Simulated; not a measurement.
# Ru4B6, PBE: a self-consistent calculation at fixed positions

Program: an electronic-structure code (development build), plane waves with its own PAW datasets. The cell is strained, with displaced atoms. It was generated, and needn't be a real material.

## Input

Lengths are in Å, energies in eV and positions fractional. Keys for the starting density, mixing and convergence are left out.

```yaml
crystal:
  lattice:
    - [1.513593, 2.61226, -0.03132]
    - [-1.358082, 2.522476, 0.016453]
    - [-0.210692, -0.037856, 13.122699]
  atoms:
    - { symbol: Ru, position: [0.31089, 0.332638, 0.139222] }
    - { symbol: Ru, position: [0.653613, 0.610048, 0.636891] }
    - { symbol: Ru, position: [0.317503, 0.358506, 0.357362] }
    - { symbol: Ru, position: [0.668864, 0.680054, 0.861815] }
    - { symbol: B, position: [0.341821, 0.338465, 0.972739] }
    - { symbol: B, position: [0.644427, 0.657058, 0.472466] }
    - { symbol: B, position: [0.331504, 0.316326, 0.528148] }
    - { symbol: B, position: [0.60993, 0.705738, 0.027106] }
    - { symbol: B, position: [0.334763, 0.317837, 0.749302] }
    - { symbol: B, position: [0.672588, 0.658054, 0.256631] }
kpoints:
  mp_grid: { grid: [7, 7, 2], shift: [0.0, 0.5, 0.0] }
magnetization:
  spin_polarized: false
scf:
  occupations: { method: fermi_dirac }
  lower_state_search: "off"
hamiltonian:
  pseudopotentials: { kind: paw }
  xc: pbe
basis:
  ecutwfc: 420
```

## Result

- Free energy: -24452.7837 eV per cell, -2445.2784 eV per atom (its zero depends on the PAW datasets)
- Energy extrapolated to zero smearing: -24452.7489 eV per cell
- Valence electrons: 82
- k-points at the start of the run: 50
- Spin: not polarised

Electrons near each atom are the smooth valence density's integral over a sphere (radii in Å: Ru 1.40, B 1.15). The spheres may overlap, only waves up to 11 Å⁻¹ are summed, and the values aren't ionic charges.

| Atom | Electrons |
|---|---|
| Ru 1 | 15.55 |
| Ru 2 | 15.64 |
| Ru 3 | 15.69 |
| Ru 4 | 15.61 |
| B 5 | 3.37 |
| B 6 | 3.28 |
| B 7 | 3.33 |
| B 8 | 3.37 |
| B 9 | 2.99 |
| B 10 | 3.10 |

Long-wave Fourier components of the smooth valence density, as its integral over the cell times exp(-iG·r), in electrons:

| h k l | d, Å | Re | Im |
|---|---|---|---|
| 0 0 1 | 13.117 | 0.04 | -0.41 |
| 0 0 2 | 6.559 | -5.64 | 0.01 |
| 0 0 3 | 4.372 | 0.54 | 1.41 |
| 0 0 4 | 3.279 | -31.0 | -1.43 |
| 0 0 5 | 2.623 | -0.78 | 0.62 |
| 1 0 0 | 2.570 | -18.7 | -1.47 |
| 1 1 0 | 2.564 | -17.0 | -1.29 |
| 1 0 -1 | 2.537 | 20.0 | 1.44 |
| 1 1 -1 | 2.518 | -22.5 | -1.68 |
| 1 1 1 | 2.514 | 15.7 | 3.12 |
| 1 0 1 | 2.507 | -19.0 | -1.69 |
| 0 1 0 | 2.439 | -20.2 | -0.81 |
| 1 0 -2 | 2.419 | 1.83 | 0.11 |
| 0 1 1 | 2.409 | -13.9 | 0.71 |

This state isn't known to be the ground state.
